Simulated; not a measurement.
# Be2LaRe2, a composed functional: a self-consistent calculation at fixed positions

Program: an electronic-structure code (development build), plane waves with its own PAW datasets. The cell is a known structure type with other elements put in, at an estimated volume. It was generated, and needn't be a real material.

## Input

Lengths are in Å, energies in eV and positions fractional. Keys for the starting density, mixing and convergence are left out.

```yaml
crystal:
  lattice:
    - [0.0, 3.925602, 0.0]
    - [3.925602, 0.0, 0.0]
    - [1.962801, 1.962801, -4.63934755]
  atoms:
    - { symbol: Be, position: [0.75, 0.25, 0.5] }
    - { symbol: Be, position: [0.25, 0.75, 0.5] }
    - { symbol: La, position: [0.0, 0.0, 0.0] }
    - { symbol: Re, position: [0.375, 0.375, 0.25] }
    - { symbol: Re, position: [0.625, 0.625, 0.75] }
kpoints:
  mp_grid: { grid: [5, 5, 4], shift: [0.0, 0.0, 0.5] }
magnetization:
  spin_polarized: false
scf:
  occupations: { method: gaussian, width: 0.01 }
  lower_state_search: "off"
hamiltonian:
  pseudopotentials: { kind: paw }
  xc: { exchange: pbe, correlation: lda }
basis:
  ecutwfc: 420
```

## Result

- Free energy: -28414.1811 eV per cell, -5682.8362 eV per atom (its zero depends on the PAW datasets)
- Energy extrapolated to zero smearing: -28414.1810 eV per cell
- Valence electrons: 45
- k-points at the start of the run: 30
- Spin: not polarised

Electrons near each atom are the smooth valence density's integral over a sphere (radii in Å: Be 1.31, La 1.40, Re 1.40). The spheres may overlap, only waves up to 11 Å⁻¹ are summed, and the values aren't ionic charges.

| Atom | Electrons |
|---|---|
| Be 1 | 2.70 |
| Be 2 | 2.70 |
| La 3 | 8.58 |
| Re 4 | 14.19 |
| Re 5 | 14.19 |

Long-wave Fourier components of the smooth valence density, as its integral over the cell times exp(-iG·r), in electrons:

| h k l | d, Å | Re | Im |
|---|---|---|---|
| 0 0 1 | 4.639 | 4.50 | 0.00 |
| 0 1 0 | 3.615 | -8.58 | 0.00 |
| 0 1 1 | 3.615 | -8.58 | 0.00 |
| 1 0 0 | 3.615 | -8.58 | 0.00 |
| 1 0 1 | 3.615 | -8.58 | 0.00 |
| 1 1 1 | 2.776 | 17.6 | 0.00 |
| 1 -1 0 | 2.776 | 17.6 | 0.00 |
| 0 1 2 | 2.429 | 11.6 | 0.00 |
| 0 1 -1 | 2.429 | 11.6 | 0.00 |
| 1 0 2 | 2.429 | 11.6 | 0.00 |
| 1 0 -1 | 2.429 | 11.6 | 0.00 |
| 1 1 0 | 2.382 | 3.21 | 0.00 |
| 1 1 2 | 2.382 | 3.21 | 0.00 |
| 1 -1 1 | 2.382 | 3.21 | 0.00 |

This state isn't known to be the ground state.
